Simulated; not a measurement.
# Mn2Br2O2, PBE with spin-orbit coupling: a self-consistent calculation at fixed positions

Program: an electronic-structure code (development build), plane waves with its own PAW datasets. The cell is a known structure type with other elements put in, then strained and with its atoms displaced. It was generated, and needn't be a real material.

## Input

Lengths are in Å, energies in eV and positions fractional. Keys for the starting density, mixing and convergence are left out.

```yaml
crystal:
  lattice:
    - [3.738992, 0.005745, 0.015742]
    - [0.005745, 3.701694, 0.026858]
    - [0.030218, 0.051558, 7.131928]
  atoms:
    - { symbol: Mn, position: [0.967825, 0.427832, 0.208172], spin: 4.5, spin_axis: [-0.46898, -0.8379, 0.27926] }
    - { symbol: Mn, position: [0.531988, 0.033448, 0.831408], spin: 4.5, spin_axis: [-0.46898, -0.8379, 0.27926] }
    - { symbol: Br, position: [0.026184, 0.523605, 0.578693] }
    - { symbol: Br, position: [0.435884, 0.03572, 0.403708] }
    - { symbol: O, position: [0.946192, 0.998527, 0.039834] }
    - { symbol: O, position: [0.451917, 0.494715, 0.988296] }
kpoints:
  mp_grid: { grid: [5, 5, 3], shift: [0.0, 0.5, 0.0] }
magnetization:
  noncollinear: true
  spin_orbit: true
scf:
  occupations: { method: fermi_dirac }
hamiltonian:
  pseudopotentials: { kind: paw_fr }
  xc: pbe
basis:
  ecutwfc: 420
```

## Result

- Free energy: -14497.0164 eV per cell, -2416.1694 eV per atom (its zero depends on the PAW datasets)
- Energy extrapolated to zero smearing: -14496.9621 eV per cell
- Valence electrons: 56
- k-points at the start of the run: 75
- Spin: spinor wavefunctions
- Total spin moment of the cell: about (1.4, -1.9, 7.6) μB

Electrons near each atom are the smooth valence density's integral over a sphere (radii in Å: Mn 1.40, Br 1.40, O 0.95). The spheres may overlap, only waves up to 11 Å⁻¹ are summed, and the values aren't ionic charges. The spin moments are the program's own, under a smooth weight round each atom that overlaps its neighbours', so an atom can show some of a neighbour's spin and they needn't add up to the total.

| Atom | Electrons | Spin moment (x, y, z), μB |
|---|---|---|
| Mn 1 | 13.92 | 0.68, -0.86, 3.59 |
| Mn 2 | 13.80 | 0.68, -0.98, 3.69 |
| Br 3 | 6.15 | -0.01, 0.01, -0.04 |
| Br 4 | 6.16 | -0.01, 0.01, -0.03 |
| O 5 | 5.49 | 0.01, -0.01, 0.04 |
| O 6 | 5.46 | 0.00, 0.00, -0.01 |

Long-wave Fourier components of the smooth valence density, as its integral over the cell times exp(-iG·r), in electrons:

| h k l | d, Å | Re | Im |
|---|---|---|---|
| 0 0 1 | 7.131 | 11.5 | -2.87 |
| 1 0 0 | 3.739 | 0.21 | 2.61 |
| 0 1 0 | 3.701 | 0.80 | -7.82 |
| 0 0 2 | 3.566 | -3.00 | 2.68 |
| 1 0 1 | 3.323 | -2.80 | -14.3 |
| 0 1 1 | 3.305 | -0.51 | 11.3 |
| 1 0 -1 | 3.300 | -3.21 | 20.8 |
| 0 1 -1 | 3.266 | 5.98 | -15.8 |
| 1 1 0 | 2.634 | -12.7 | 0.99 |
| 1 -1 0 | 2.627 | -14.8 | 3.45 |
| 1 0 2 | 2.591 | -2.51 | -21.3 |
| 0 1 2 | 2.587 | 2.01 | 17.5 |
| 1 0 -2 | 2.570 | -3.80 | 15.0 |
| 0 1 -2 | 2.550 | 1.31 | -8.41 |

This state isn't known to be the ground state.
